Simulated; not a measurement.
# Se2Lu2, r2SCAN: a self-consistent calculation at fixed positions

Program: an electronic-structure code (development build), plane waves with its own PAW datasets. The cell is strained, with displaced atoms. It was generated, and needn't be a real material.

## Input

Lengths are in Å, energies in eV and positions fractional. Keys for the starting density, mixing and convergence are left out.

```yaml
crystal:
  lattice:
    - [-2.813213, 5.580708, 2.801799]
    - [2.803864, -0.001079, 2.794608]
    - [2.792152, 2.774507, 0.010633]
  atoms:
    - { symbol: Se, position: [0.251784, 0.722699, 0.489357] }
    - { symbol: Se, position: [0.734154, 0.249833, 0.514674] }
    - { symbol: Lu, position: [0.993878, 0.990161, 0.009272] }
    - { symbol: Lu, position: [0.492539, 0.507335, 0.993579] }
kpoints:
  mp_grid: { grid: [3, 5, 6], shift: [0.0, 0.5, 0.0] }
magnetization:
  spin_polarized: false
scf:
  occupations: { method: fermi_dirac }
  lower_state_search: "off"
hamiltonian:
  pseudopotentials: { kind: paw }
  xc: r2scan
basis:
  ecutwfc: 500
```

## Result

- Free energy: -40450.6273 eV per cell, -10112.6568 eV per atom (its zero depends on the PAW datasets)
- Energy extrapolated to zero smearing: -40450.5981 eV per cell
- Valence electrons: 82
- k-points at the start of the run: 46
- Spin: not polarised

Electrons near each atom are the smooth valence density's integral over a sphere (radii in Å: Se 1.40, Lu 1.40). The spheres may overlap, only waves up to 11 Å⁻¹ are summed, and the values aren't ionic charges.

| Atom | Electrons |
|---|---|
| Se 1 | 15.34 |
| Se 2 | 15.32 |
| Lu 3 | 22.89 |
| Lu 4 | 22.98 |

Long-wave Fourier components of the smooth valence density, as its integral over the cell times exp(-iG·r), in electrons:

| h k l | d, Å | Re | Im |
|---|---|---|---|
| 1 0 0 | 6.465 | -1.61 | -0.26 |
| 0 1 1 | 3.373 | 3.84 | 0.46 |
| 0 1 0 | 3.366 | -2.03 | 1.81 |
| 1 0 1 | 3.348 | -0.52 | -1.98 |
| 2 0 0 | 3.232 | 13.0 | 1.04 |
| 1 -1 0 | 3.227 | 13.1 | 2.22 |
| 1 1 1 | 3.225 | 13.2 | -1.20 |
| 0 0 1 | 3.209 | 12.9 | -0.03 |
| 1 -1 -1 | 2.800 | 53.2 | 0.85 |
| 1 1 0 | 2.791 | 53.4 | 4.35 |
| 2 0 1 | 2.783 | 53.3 | 4.07 |
| 2 -1 0 | 2.568 | 3.99 | -1.93 |
| 2 1 1 | 2.563 | -1.06 | -0.29 |
| 1 0 -1 | 2.557 | 2.55 | 1.55 |

This state isn't known to be the ground state.
